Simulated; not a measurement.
# H6Ca2Ni2, PBE: a self-consistent calculation at fixed positions

Program: an electronic-structure code (development build), plane waves with its own PAW datasets. The cell is strained, with displaced atoms. It was generated, and needn't be a real material.

## Input

Lengths are in Å, energies in eV and positions fractional. Keys for the starting density, mixing and convergence are left out.

```yaml
crystal:
  lattice:
    - [6.759533, -0.044768, -0.027731]
    - [-0.022384, 3.438036, -0.084747]
    - [-0.013866, -0.084747, 3.470194]
  atoms:
    - { symbol: H, position: [0.250891, 0.981952, 0.021396] }
    - { symbol: H, position: [0.753728, 0.987841, 0.996107] }
    - { symbol: H, position: [0.001565, 0.506105, 0.023311] }
    - { symbol: H, position: [0.507624, 0.456134, 0.987063] }
    - { symbol: H, position: [0.985677, 0.016858, 0.508684] }
    - { symbol: H, position: [0.499908, 0.018857, 0.497555] }
    - { symbol: Ca, position: [0.242808, 0.538277, 0.511984] }
    - { symbol: Ca, position: [0.735398, 0.50788, 0.484708] }
    - { symbol: Ni, position: [0.001796, 0.981931, 0.001344] }
    - { symbol: Ni, position: [0.500797, 0.989323, 0.017886] }
kpoints:
  mp_grid: { grid: [3, 5, 5], shift: [0.0, 0.0, 0.0] }
magnetization:
  spin_polarized: false
scf:
  occupations: { method: fermi_dirac }
  lower_state_search: "off"
hamiltonian:
  pseudopotentials: { kind: paw }
  xc: pbe
basis:
  ecutwfc: 420
```

## Result

- Free energy: -15412.3938 eV per cell, -1541.2394 eV per atom (its zero depends on the PAW datasets)
- Energy extrapolated to zero smearing: -15412.3416 eV per cell
- Valence electrons: 62
- k-points at the start of the run: 38
- Spin: not polarised

Electrons near each atom are the smooth valence density's integral over a sphere (radii in Å: H 0.66, Ca 1.40, Ni 1.38). The spheres may overlap, only waves up to 11 Å⁻¹ are summed, and the values aren't ionic charges.

| Atom | Electrons |
|---|---|
| H 1 | 0.72 |
| H 2 | 0.71 |
| H 3 | 0.71 |
| H 4 | 0.71 |
| H 5 | 0.70 |
| H 6 | 0.71 |
| Ca 7 | 8.65 |
| Ca 8 | 8.66 |
| Ni 9 | 18.17 |
| Ni 10 | 18.19 |

Long-wave Fourier components of the smooth valence density, as its integral over the cell times exp(-iG·r), in electrons:

| h k l | d, Å | Re | Im |
|---|---|---|---|
| 1 0 0 | 6.759 | -0.39 | -0.01 |
| 0 0 1 | 3.467 | 17.9 | -2.01 |
| 0 1 0 | 3.435 | 18.0 | 4.26 |
| 2 0 0 | 3.380 | 18.0 | -2.10 |
| 1 0 -1 | 3.096 | -0.52 | -1.51 |
| 1 -1 0 | 3.079 | -0.96 | -1.12 |
| 1 0 1 | 3.074 | 1.24 | 1.32 |
| 1 1 0 | 3.046 | 1.34 | 0.73 |
| 0 1 -1 | 2.502 | 32.6 | 2.36 |
| 2 0 -1 | 2.430 | 32.1 | 2.04 |
| 2 -1 0 | 2.425 | 31.7 | 0.55 |
| 2 0 1 | 2.410 | 31.8 | -0.62 |
| 2 1 0 | 2.393 | 31.7 | 1.53 |
| 0 1 1 | 2.382 | 31.5 | -0.37 |

This state isn't known to be the ground state.
